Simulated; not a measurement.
# Eu2O10RbTa3, a composed functional: a self-consistent calculation at fixed positions

Program: an electronic-structure code (development build), plane waves with its own PAW datasets. The cell is a known structure type with other elements put in, at an estimated volume. It was generated, and needn't be a real material.

## Input

Lengths are in Å, energies in eV and positions fractional. Keys for the starting density, mixing and convergence are left out.

```yaml
crystal:
  lattice:
    - [3.983887, 0.0, 0.0]
    - [0.0, 3.983887, 0.0]
    - [0.0, 0.0, 15.537707]
  atoms:
    - { symbol: Eu, position: [0.5, 0.5, 0.146] }
    - { symbol: Eu, position: [0.5, 0.5, 0.854] }
    - { symbol: O, position: [0.0, 0.0, 0.404] }
    - { symbol: O, position: [0.0, 0.0, 0.596] }
    - { symbol: O, position: [0.0, 0.5, 0.264] }
    - { symbol: O, position: [0.5, 0.0, 0.264] }
    - { symbol: O, position: [0.0, 0.5, 0.736] }
    - { symbol: O, position: [0.5, 0.0, 0.736] }
    - { symbol: O, position: [0.0, 0.5, 0.0] }
    - { symbol: O, position: [0.5, 0.0, 0.0] }
    - { symbol: O, position: [0.0, 0.0, 0.122] }
    - { symbol: O, position: [0.0, 0.0, 0.878] }
    - { symbol: Rb, position: [0.5, 0.5, 0.5] }
    - { symbol: Ta, position: [0.0, 0.0, 0.0] }
    - { symbol: Ta, position: [0.0, 0.0, 0.2835] }
    - { symbol: Ta, position: [0.0, 0.0, 0.7165] }
kpoints:
  mp_grid: { grid: [5, 5, 2], shift: [0.5, 0.5, 0.5] }
magnetization:
  spin_polarized: false
scf:
  occupations: { method: fermi_dirac }
  lower_state_search: "off"
hamiltonian:
  pseudopotentials: { kind: paw }
  xc: { exchange: b88, correlation: lda }
basis:
  ecutwfc: 420
```

## Result

- Free energy: -56992.6408 eV per cell, -3562.0400 eV per atom (its zero depends on the PAW datasets)
- Energy extrapolated to zero smearing: -56992.2424 eV per cell
- Valence electrons: 142
- k-points at the start of the run: 6
- Spin: not polarised

Electrons near each atom are the smooth valence density's integral over a sphere (radii in Å: Eu 1.40, O 0.95, Rb 1.40, Ta 1.40). The spheres may overlap, only waves up to 11 Å⁻¹ are summed, and the values aren't ionic charges.

| Atom | Electrons |
|---|---|
| Eu 1 | 14.70 |
| Eu 2 | 14.70 |
| O 3 | 5.66 |
| O 4 | 5.66 |
| O 5 | 5.81 |
| O 6 | 5.81 |
| O 7 | 5.81 |
| O 8 | 5.81 |
| O 9 | 5.83 |
| O 10 | 5.83 |
| O 11 | 5.79 |
| O 12 | 5.79 |
| Rb 13 | 7.45 |
| Ta 14 | 12.20 |
| Ta 15 | 11.72 |
| Ta 16 | 11.72 |

Long-wave Fourier components of the smooth valence density, as its integral over the cell times exp(-iG·r), in electrons:

| h k l | d, Å | Re | Im |
|---|---|---|---|
| 0 0 1 | 15.538 | 27.2 | 0.00 |
| 0 0 2 | 7.769 | -16.1 | 0.00 |
| 0 0 3 | 5.179 | 1.92 | 0.00 |
| 0 1 0 | 3.984 | 16.6 | 0.00 |
| 1 0 0 | 3.984 | 16.6 | 0.00 |
| 0 0 4 | 3.884 | 15.9 | 0.00 |
| 0 1 1 | 3.859 | -5.08 | 0.00 |
| 0 1 -1 | 3.859 | -5.08 | 0.00 |
| 1 0 1 | 3.859 | -5.08 | 0.00 |
| 1 0 -1 | 3.859 | -5.08 | 0.00 |
| 0 1 2 | 3.545 | -1.50 | 0.00 |
| 0 1 -2 | 3.545 | -1.50 | 0.00 |
| 1 0 2 | 3.545 | -1.50 | 0.00 |
| 1 0 -2 | 3.545 | -1.50 | 0.00 |

A later search on this cell and these settings reached a state 6.8 meV per atom lower, so the state above isn't the ground state.
